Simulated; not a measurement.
# Ag2Y2Sn4, PBE: a self-consistent calculation at fixed positions

Program: an electronic-structure code (development build), plane waves with its own PAW datasets. The cell is a known structure type with other elements put in, at an estimated volume. It was generated, and needn't be a real material.

## Input

Lengths are in Å, energies in eV and positions fractional. Keys for the starting density, mixing and convergence are left out.

```yaml
crystal:
  lattice:
    - [4.509654, 0.0, 0.0]
    - [2.254827, -5.444775, 0.0]
    - [0.0, 0.0, -7.628956]
  atoms:
    - { symbol: Ag, position: [0.78756, 0.42488, 0.75] }
    - { symbol: Ag, position: [0.21244, 0.57512, 0.25] }
    - { symbol: "Y", position: [0.06858, 0.86284, 0.75] }
    - { symbol: "Y", position: [0.93142, 0.13716, 0.25] }
    - { symbol: Sn, position: [0.35706, 0.28588, 0.95022] }
    - { symbol: Sn, position: [0.64294, 0.71412, 0.45022] }
    - { symbol: Sn, position: [0.64294, 0.71412, 0.04978] }
    - { symbol: Sn, position: [0.35706, 0.28588, 0.54978] }
kpoints:
  mp_grid: { grid: [4, 4, 3], shift: [0.0, 0.0, 0.0] }
magnetization:
  spin_polarized: false
scf:
  occupations: { method: fermi_dirac, width: 0.0901 }
  lower_state_search: "off"
hamiltonian:
  pseudopotentials: { kind: paw }
  xc: pbe
basis:
  ecutwfc: 420
```

## Result

- Free energy: -46977.4969 eV per cell, -5872.1871 eV per atom (its zero depends on the PAW datasets)
- Energy extrapolated to zero smearing: -46977.4307 eV per cell
- Valence electrons: 116
- k-points at the start of the run: 14
- Spin: not polarised

Electrons near each atom are the smooth valence density's integral over a sphere (radii in Å: Ag 1.40, Y 1.40, Sn 1.40). The spheres may overlap, only waves up to 11 Å⁻¹ are summed, and the values aren't ionic charges.

| Atom | Electrons |
|---|---|
| Ag 1 | 18.27 |
| Ag 2 | 18.27 |
| Y 3 | 8.81 |
| Y 4 | 8.81 |
| Sn 5 | 12.32 |
| Sn 6 | 12.32 |
| Sn 7 | 12.32 |
| Sn 8 | 12.32 |

Long-wave Fourier components of the smooth valence density, as its integral over the cell times exp(-iG·r), in electrons:

| h k l | d, Å | Re | Im |
|---|---|---|---|
| 0 1 0 | 5.445 | -28.9 | 0.00 |
| 0 1 1 | 4.432 | 15.6 | 0.00 |
| 0 1 -1 | 4.432 | -15.6 | 0.00 |
| 1 0 0 | 4.167 | -5.62 | 0.00 |
| 1 1 0 | 4.167 | -5.62 | 0.00 |
| 0 0 2 | 3.814 | -10.7 | 0.00 |
| 1 0 1 | 3.657 | -13.4 | 0.00 |
| 1 0 -1 | 3.657 | 13.4 | 0.00 |
| 1 1 1 | 3.657 | 13.4 | 0.00 |
| 1 1 -1 | 3.657 | -13.4 | 0.00 |
| 0 1 2 | 3.124 | 10.0 | 0.00 |
| 0 1 -2 | 3.124 | 10.0 | 0.00 |
| 1 2 0 | 2.828 | 14.9 | 0.00 |
| 1 -1 0 | 2.828 | 14.9 | 0.00 |

This state isn't known to be the ground state.
